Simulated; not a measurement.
# MnO3La, PBE: a self-consistent calculation at fixed positions

Program: an electronic-structure code (development build), plane waves with its own PAW datasets. The cell is a known structure type with other elements put in, at an estimated volume. It was generated, and needn't be a real material.

## Input

Lengths are in Å, energies in eV and positions fractional. Keys for the starting density, mixing and convergence are left out.

```yaml
crystal:
  lattice:
    - [4.0281263, 0.0, 0.0]
    - [0.0, 4.0281263, 0.0]
    - [0.0, 0.0, 4.0281263]
  atoms:
    - { symbol: Mn, position: [0.0, 0.0, 0.0], spin: 4.0 }
    - { symbol: O, position: [0.5, 0.0, 0.0] }
    - { symbol: O, position: [0.0, 0.5, 0.0] }
    - { symbol: O, position: [0.0, 0.0, 0.5] }
    - { symbol: La, position: [0.5, 0.5, 0.5] }
kpoints:
  mp_grid: { grid: [5, 5, 5], shift: [0.0, 0.0, 0.0] }
magnetization:
  spin_polarized: true
scf:
  occupations: { method: fermi_dirac }
hamiltonian:
  pseudopotentials: { kind: paw }
  xc: pbe
basis:
  ecutwfc: 420
```

## Result

- Free energy: -11856.4312 eV per cell, -2371.2862 eV per atom (its zero depends on the PAW datasets)
- Energy extrapolated to zero smearing: -11856.4140 eV per cell
- Valence electrons: 44
- k-points at the start of the run: 10
- Spin: collinear
- Total spin moment of the cell: about 4.0 μB

Electrons near each atom are the smooth valence density's integral over a sphere (radii in Å: Mn 1.40, O 0.95, La 1.40). The spheres may overlap, only waves up to 11 Å⁻¹ are summed, and the values aren't ionic charges. The spin moments are the program's own, from other spheres that don't overlap.

| Atom | Electrons | Spin moment, μB |
|---|---|---|
| Mn 1 | 14.94 | 3.28 |
| O 2 | 5.65 | 0.05 |
| O 3 | 5.65 | 0.05 |
| O 4 | 5.65 | 0.05 |
| La 5 | 8.00 | 0.02 |

Long-wave Fourier components of the smooth valence density, as its integral over the cell times exp(-iG·r), in electrons:

| h k l | d, Å | Re | Im |
|---|---|---|---|
| 0 0 1 | 4.028 | 11.1 | 0.00 |
| 0 1 0 | 4.028 | 11.1 | 0.00 |
| 1 0 0 | 4.028 | 11.1 | 0.00 |
| 0 1 1 | 2.848 | 9.20 | 0.00 |
| 0 1 -1 | 2.848 | 9.20 | 0.00 |
| 1 0 1 | 2.848 | 9.20 | 0.00 |
| 1 0 -1 | 2.848 | 9.20 | 0.00 |
| 1 1 0 | 2.848 | 9.20 | 0.00 |
| 1 -1 0 | 2.848 | 9.20 | 0.00 |
| 1 1 1 | 2.326 | -4.64 | 0.00 |
| 1 1 -1 | 2.326 | -4.64 | 0.00 |
| 1 -1 1 | 2.326 | -4.64 | 0.00 |
| 1 -1 -1 | 2.326 | -4.64 | 0.00 |
| 0 0 2 | 2.014 | 18.1 | 0.00 |

This state isn't known to be the ground state.
